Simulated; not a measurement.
# Cr2Se8P2, PBE: a self-consistent calculation at fixed positions

Program: an electronic-structure code (development build), plane waves with its own PAW datasets. The cell is a known structure type with other elements put in, then strained and with its atoms displaced. It was generated, and needn't be a real material.

## Input

Lengths are in Å, energies in eV and positions fractional. Keys for the starting density, mixing and convergence are left out.

```yaml
crystal:
  lattice:
    - [5.80699, 0.010237, 0.093213]
    - [0.010347, 6.027007, 0.063221]
    - [0.15037, 0.100909, 9.469462]
  atoms:
    - { symbol: Cr, position: [0.52423, 0.996083, 0.503556] }
    - { symbol: Se, position: [0.227929, 0.234062, 0.120755] }
    - { symbol: Se, position: [0.766583, 0.767087, 0.128335] }
    - { symbol: Se, position: [0.188735, 0.743503, 0.870142] }
    - { symbol: Se, position: [0.81955, 0.251028, 0.891453] }
    - { symbol: Cr, position: [0.974569, 0.001009, 0.008749] }
    - { symbol: Se, position: [0.754558, 0.82775, 0.623958] }
    - { symbol: Se, position: [0.242868, 0.212326, 0.635847] }
    - { symbol: Se, position: [0.709398, 0.192331, 0.375204] }
    - { symbol: Se, position: [0.273363, 0.779373, 0.368257] }
    - { symbol: P, position: [0.983744, 0.492086, 0.988491] }
    - { symbol: P, position: [0.031936, 0.025763, 0.513162] }
kpoints:
  mp_grid: { grid: [3, 3, 2], shift: [0.5, 0.5, 0.0] }
magnetization:
  spin_polarized: false
scf:
  occupations: { method: fermi_dirac }
  lower_state_search: "off"
hamiltonian:
  pseudopotentials: { kind: paw }
  xc: pbe
basis:
  ecutwfc: 420
```

## Result

- Free energy: -52016.9012 eV per cell, -4334.7418 eV per atom (its zero depends on the PAW datasets)
- Energy extrapolated to zero smearing: -52016.7374 eV per cell
- Valence electrons: 166
- k-points at the start of the run: 10
- Spin: not polarised

Electrons near each atom are the smooth valence density's integral over a sphere (radii in Å: Cr 1.40, Se 1.40, P 1.39). The spheres may overlap, only waves up to 11 Å⁻¹ are summed, and the values aren't ionic charges.

| Atom | Electrons |
|---|---|
| Cr 1 | 14.50 |
| Se 2 | 14.96 |
| Se 3 | 15.11 |
| Se 4 | 15.13 |
| Se 5 | 15.62 |
| Cr 6 | 14.13 |
| Se 7 | 15.41 |
| Se 8 | 15.23 |
| Se 9 | 15.35 |
| Se 10 | 14.92 |
| P 11 | 5.10 |
| P 12 | 4.92 |

Long-wave Fourier components of the smooth valence density, as its integral over the cell times exp(-iG·r), in electrons:

| h k l | d, Å | Re | Im |
|---|---|---|---|
| 0 0 1 | 9.464 | 1.93 | -0.39 |
| 0 1 0 | 6.026 | 45.0 | -1.13 |
| 1 0 0 | 5.805 | 17.5 | 2.86 |
| 0 1 1 | 5.132 | -15.5 | -2.80 |
| 0 1 -1 | 5.035 | -18.5 | -0.43 |
| 1 0 1 | 5.020 | 39.1 | 9.92 |
| 1 0 -1 | 4.879 | 34.7 | -8.58 |
| 0 0 2 | 4.732 | 29.1 | -2.05 |
| 1 1 0 | 4.187 | -2.85 | 7.25 |
| 1 -1 0 | 4.174 | 0.46 | 9.32 |
| 1 1 1 | 3.883 | 16.2 | -5.46 |
| 1 -1 1 | 3.831 | 17.0 | -0.77 |
| 1 -1 -1 | 3.808 | 19.4 | -2.53 |
| 1 1 -1 | 3.777 | 16.2 | -3.92 |

This state isn't known to be the ground state.
